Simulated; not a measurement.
# Se4Pd4, PBEsol: a self-consistent calculation at fixed positions

Program: an electronic-structure code (development build), plane waves with its own PAW datasets. The cell is a known structure type with other elements put in, at an estimated volume. It was generated, and needn't be a real material.

## Input

Lengths are in Å, energies in eV and positions fractional. Keys for the starting density, mixing and convergence are left out.

```yaml
crystal:
  lattice:
    - [0.0, 3.529231, 0.0]
    - [5.835186, -1.764615, 0.0]
    - [1.834932, 0.0, -7.854087]
  atoms:
    - { symbol: Se, position: [0.329, 0.658, 0.313] }
    - { symbol: Se, position: [0.671, 0.342, 0.687] }
    - { symbol: Se, position: [0.393, 0.786, 0.725] }
    - { symbol: Se, position: [0.607, 0.214, 0.275] }
    - { symbol: Pd, position: [0.3547, 0.7094, 0.0192] }
    - { symbol: Pd, position: [0.6453, 0.2906, 0.9808] }
    - { symbol: Pd, position: [0.0335, 0.067, 0.7039] }
    - { symbol: Pd, position: [0.9665, 0.933, 0.2961] }
kpoints:
  mp_grid: { grid: [5, 3, 3], shift: [0.0, 0.5, 0.5] }
magnetization:
  spin_polarized: false
scf:
  occupations: { method: fermi_dirac }
  lower_state_search: "off"
hamiltonian:
  pseudopotentials: { kind: paw }
  xc: pbesol
basis:
  ecutwfc: 420
```

## Result

- Free energy: -49323.6251 eV per cell, -6165.4531 eV per atom (its zero depends on the PAW datasets)
- Energy extrapolated to zero smearing: -49323.5402 eV per cell
- Valence electrons: 136
- k-points at the start of the run: 23
- Spin: not polarised

Electrons near each atom are the smooth valence density's integral over a sphere (radii in Å: Se 1.40, Pd 1.40). The spheres may overlap, only waves up to 11 Å⁻¹ are summed, and the values aren't ionic charges.

| Atom | Electrons |
|---|---|
| Se 1 | 15.26 |
| Se 2 | 15.26 |
| Se 3 | 15.22 |
| Se 4 | 15.22 |
| Pd 5 | 17.27 |
| Pd 6 | 17.27 |
| Pd 7 | 17.55 |
| Pd 8 | 17.55 |

Long-wave Fourier components of the smooth valence density, as the integral over the cell of the density times exp(-iG·r), in electrons:

| h k l | d, Å | Re | Im |
|---|---|---|---|
| 0 0 1 | 7.854 | 7.50 | 0.00 |
| 0 1 0 | 5.682 | 11.7 | 0.00 |
| 0 1 1 | 5.200 | -0.49 | 0.00 |
| 0 1 -1 | 4.175 | -19.5 | 0.00 |
| 0 0 2 | 3.927 | -37.5 | 0.00 |
| 0 1 2 | 3.641 | -29.5 | 0.00 |
| 1 -1 0 | 3.370 | -19.9 | 0.00 |
| 1 0 0 | 3.370 | -19.9 | 0.00 |
| 1 0 1 | 3.176 | -16.5 | 0.00 |
| 1 -1 -1 | 3.176 | -16.5 | 0.00 |
| 1 0 -1 | 3.024 | -12.2 | 0.00 |
| 1 -1 1 | 3.024 | -12.2 | 0.00 |
| 0 1 -2 | 2.933 | -13.3 | 0.00 |
| 0 2 1 | 2.890 | -29.7 | 0.00 |

This state isn't known to be the ground state.
